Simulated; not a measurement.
# N8, BLYP: a self-consistent calculation at fixed positions

Program: an electronic-structure code (development build), plane waves with its own PAW datasets. The cell is strained, with displaced atoms. It was generated, and needn't be a real material.

## Input

Lengths are in Å, energies in eV and positions fractional. Keys for the starting density, mixing and convergence are left out.

```yaml
crystal:
  lattice:
    - [5.53768877, 0.23242591, -0.00389893]
    - [0.23242591, 5.6826669, -0.04616685]
    - [-0.00389893, -0.04616685, 5.4782239]
  atoms:
    - { symbol: "N", position: [0.04344809, 0.06302208, 0.03752195] }
    - { symbol: "N", position: [0.44355509, 0.96231979, 0.55120292] }
    - { symbol: "N", position: [0.54972922, 0.4671863, 0.95110898] }
    - { symbol: "N", position: [0.9311988, 0.54541655, 0.44454775] }
    - { symbol: "N", position: [0.96413418, 0.94589406, 0.91943559] }
    - { symbol: "N", position: [0.57259653, 0.07706548, 0.44653535] }
    - { symbol: "N", position: [0.44909617, 0.54323318, 0.03369532] }
    - { symbol: "N", position: [0.03836664, 0.42439283, 0.56688768] }
kpoints:
  mp_grid: { grid: [3, 3, 4], shift: [0.5, 0.0, 0.5] }
magnetization:
  spin_polarized: false
scf:
  occupations: { method: fermi_dirac }
  lower_state_search: "off"
hamiltonian:
  pseudopotentials: { kind: paw }
  xc: blyp
basis:
  ecutwfc: 420
```

## Result

- Free energy: -3070.4491 eV per cell, -383.8061 eV per atom (its zero depends on the PAW datasets)
- Energy extrapolated to zero smearing: -3070.4491 eV per cell
- Valence electrons: 40
- k-points at the start of the run: 18
- Spin: not polarised

Electrons near each atom are the smooth valence density's integral over a sphere (radii in Å: N 1.02). The spheres may overlap, only waves up to 11 Å⁻¹ are summed, and the values aren't ionic charges.

| Atom | Electrons |
|---|---|
| N 1 | 5.75 |
| N 2 | 5.28 |
| N 3 | 6.77 |
| N 4 | 5.50 |
| N 5 | 5.75 |
| N 6 | 5.28 |
| N 7 | 6.77 |
| N 8 | 5.50 |

Long-wave Fourier components of the smooth valence density, as its integral over the cell times exp(-iG·r), in electrons:

| h k l | d, Å | Re | Im |
|---|---|---|---|
| 0 1 0 | 5.667 | -0.39 | -1.72 |
| 1 0 0 | 5.524 | 0.37 | 0.95 |
| 0 0 1 | 5.478 | 0.24 | 1.72 |
| 1 1 0 | 4.130 | 1.16 | -1.09 |
| 0 1 -1 | 3.971 | -0.63 | 0.84 |
| 0 1 1 | 3.907 | -1.15 | 1.84 |
| 1 0 -1 | 3.890 | -0.85 | -2.26 |
| 1 0 1 | 3.889 | 0.27 | -0.39 |
| 1 -1 0 | 3.802 | 0.84 | -0.29 |
| 1 1 -1 | 3.317 | 22.6 | -0.91 |
| 1 1 1 | 3.278 | 23.2 | 0.40 |
| 1 -1 1 | 3.139 | 22.4 | 1.88 |
| 1 -1 -1 | 3.107 | 22.7 | -0.18 |
| 0 2 0 | 2.834 | 18.8 | -0.91 |

This state isn't known to be the ground state.
